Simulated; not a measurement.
# Pt2K2, PBEsol: a self-consistent calculation at fixed positions

Program: an electronic-structure code (development build), plane waves with its own PAW datasets. The cell is a known structure type with other elements put in, then strained and with its atoms displaced. It was generated, and needn't be a real material.

## Input

Lengths are in Å, energies in eV and positions fractional. Keys for the starting density, mixing and convergence are left out.

```yaml
crystal:
  lattice:
    - [2.450249, 4.308119, 0.066367]
    - [-2.53085, 4.354654, 0.067178]
    - [-0.000869, 0.082636, 5.441985]
  atoms:
    - { symbol: Pt, position: [0.968254, 0.954437, 0.024136] }
    - { symbol: Pt, position: [0.005646, 0.000814, 0.518443] }
    - { symbol: K, position: [0.367276, 0.265869, 0.288798] }
    - { symbol: K, position: [0.765579, 0.644903, 0.740858] }
kpoints:
  mp_grid: { grid: [4, 4, 4], shift: [0.0, 0.0, 0.5] }
magnetization:
  spin_polarized: false
scf:
  occupations: { method: fermi_dirac }
  lower_state_search: "off"
hamiltonian:
  pseudopotentials: { kind: paw }
  xc: pbesol
basis:
  ecutwfc: 420
```

## Result

- Free energy: -27797.8255 eV per cell, -6949.4564 eV per atom (its zero depends on the PAW datasets)
- Energy extrapolated to zero smearing: -27797.7414 eV per cell
- Valence electrons: 54
- k-points at the start of the run: 32
- Spin: not polarised

Electrons near each atom are the smooth valence density's integral over a sphere (radii in Å: Pt 1.40, K 1.40). The spheres may overlap, only waves up to 11 Å⁻¹ are summed, and the values aren't ionic charges.

| Atom | Electrons |
|---|---|
| Pt 1 | 16.83 |
| Pt 2 | 16.86 |
| K 3 | 7.93 |
| K 4 | 7.97 |

Long-wave Fourier components of the smooth valence density, as its integral over the cell times exp(-iG·r), in electrons:

| h k l | d, Å | Re | Im |
|---|---|---|---|
| 0 0 1 | 5.440 | -2.22 | -0.36 |
| 0 1 0 | 4.352 | 22.9 | 2.56 |
| 1 1 0 | 4.329 | 16.6 | 7.36 |
| 1 0 0 | 4.283 | 23.9 | 3.95 |
| 1 1 1 | 3.439 | 7.74 | 4.00 |
| 0 1 1 | 3.424 | -9.59 | 1.30 |
| 1 0 1 | 3.390 | -8.61 | 7.25 |
| 0 1 -1 | 3.373 | 9.05 | 7.73 |
| 1 0 -1 | 3.341 | 9.64 | -0.31 |
| 1 1 -1 | 3.338 | -8.09 | 6.42 |
| 0 0 2 | 2.720 | 10.6 | -3.63 |
| 1 2 0 | 2.518 | 22.5 | 6.89 |
| 1 -1 0 | 2.490 | 23.9 | -6.31 |
| 2 1 0 | 2.477 | 21.3 | 1.21 |

This state isn't known to be the ground state.
